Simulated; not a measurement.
# Pt4In2Ni4, PBE: a self-consistent calculation at fixed positions

Program: an electronic-structure code (development build), plane waves with its own PAW datasets. The cell is a known structure type with other elements put in, then strained and with its atoms displaced. It was generated, and needn't be a real material.

## Input

Lengths are in Å, energies in eV and positions fractional. Keys for the starting density, mixing and convergence are left out.

```yaml
crystal:
  lattice:
    - [4.299479, 2.539406, 0.071264]
    - [4.348867, -2.624065, -0.042656]
    - [1.570833, -0.169353, -7.153013]
  atoms:
    - { symbol: Pt, position: [0.268073, 0.969296, 0.013918] }
    - { symbol: Pt, position: [0.000947, 0.721095, 0.50386] }
    - { symbol: Pt, position: [0.751578, 0.966478, 0.014] }
    - { symbol: Pt, position: [0.999759, 0.247695, 0.473066] }
    - { symbol: In, position: [0.159716, 0.830526, 0.73216] }
    - { symbol: In, position: [0.848662, 0.144809, 0.243324] }
    - { symbol: Ni, position: [0.514714, 0.190931, 0.649543] }
    - { symbol: Ni, position: [0.789676, 0.458991, 0.872768] }
    - { symbol: Ni, position: [0.502239, 0.795488, 0.340725] }
    - { symbol: Ni, position: [0.226487, 0.540083, 0.140914] }
kpoints:
  mp_grid: { grid: [4, 4, 3], shift: [0.5, 0.0, 0.5] }
magnetization:
  spin_polarized: false
scf:
  occupations: { method: fermi_dirac }
  lower_state_search: "off"
hamiltonian:
  pseudopotentials: { kind: paw }
  xc: pbe
basis:
  ecutwfc: 420
```

## Result

- Free energy: -84639.1089 eV per cell, -8463.9109 eV per atom (its zero depends on the PAW datasets)
- Energy extrapolated to zero smearing: -84638.9021 eV per cell
- Valence electrons: 170
- k-points at the start of the run: 24
- Spin: not polarised

Electrons near each atom are the smooth valence density's integral over a sphere (radii in Å: Pt 1.40, In 1.40, Ni 1.38). The spheres may overlap, only waves up to 11 Å⁻¹ are summed, and the values aren't ionic charges.

| Atom | Electrons |
|---|---|
| Pt 1 | 17.49 |
| Pt 2 | 17.45 |
| Pt 3 | 17.48 |
| Pt 4 | 17.51 |
| In 5 | 12.17 |
| In 6 | 12.57 |
| Ni 7 | 17.24 |
| Ni 8 | 17.30 |
| Ni 9 | 17.38 |
| Ni 10 | 17.60 |

Long-wave Fourier components of the smooth valence density, as its integral over the cell times exp(-iG·r), in electrons:

| h k l | d, Å | Re | Im |
|---|---|---|---|
| 0 0 1 | 7.153 | 2.68 | -6.85 |
| 0 1 0 | 4.423 | 15.9 | 6.60 |
| 1 0 0 | 4.385 | 12.6 | 1.11 |
| 1 1 0 | 4.226 | 8.29 | 0.56 |
| 0 1 1 | 4.038 | 14.9 | 2.41 |
| 1 1 1 | 4.030 | 1.63 | -2.83 |
| 1 0 1 | 3.865 | -14.7 | 0.44 |
| 1 0 -1 | 3.623 | 1.84 | 1.71 |
| 0 0 2 | 3.576 | 18.0 | -3.84 |
| 0 1 -1 | 3.535 | -10.2 | 5.76 |
| 1 1 -1 | 3.343 | 9.33 | -1.22 |
| 1 1 2 | 3.068 | 40.5 | -4.68 |
| 0 1 2 | 3.006 | -0.34 | -4.22 |
| 1 0 2 | 2.875 | -5.29 | 5.69 |

This state isn't known to be the ground state.
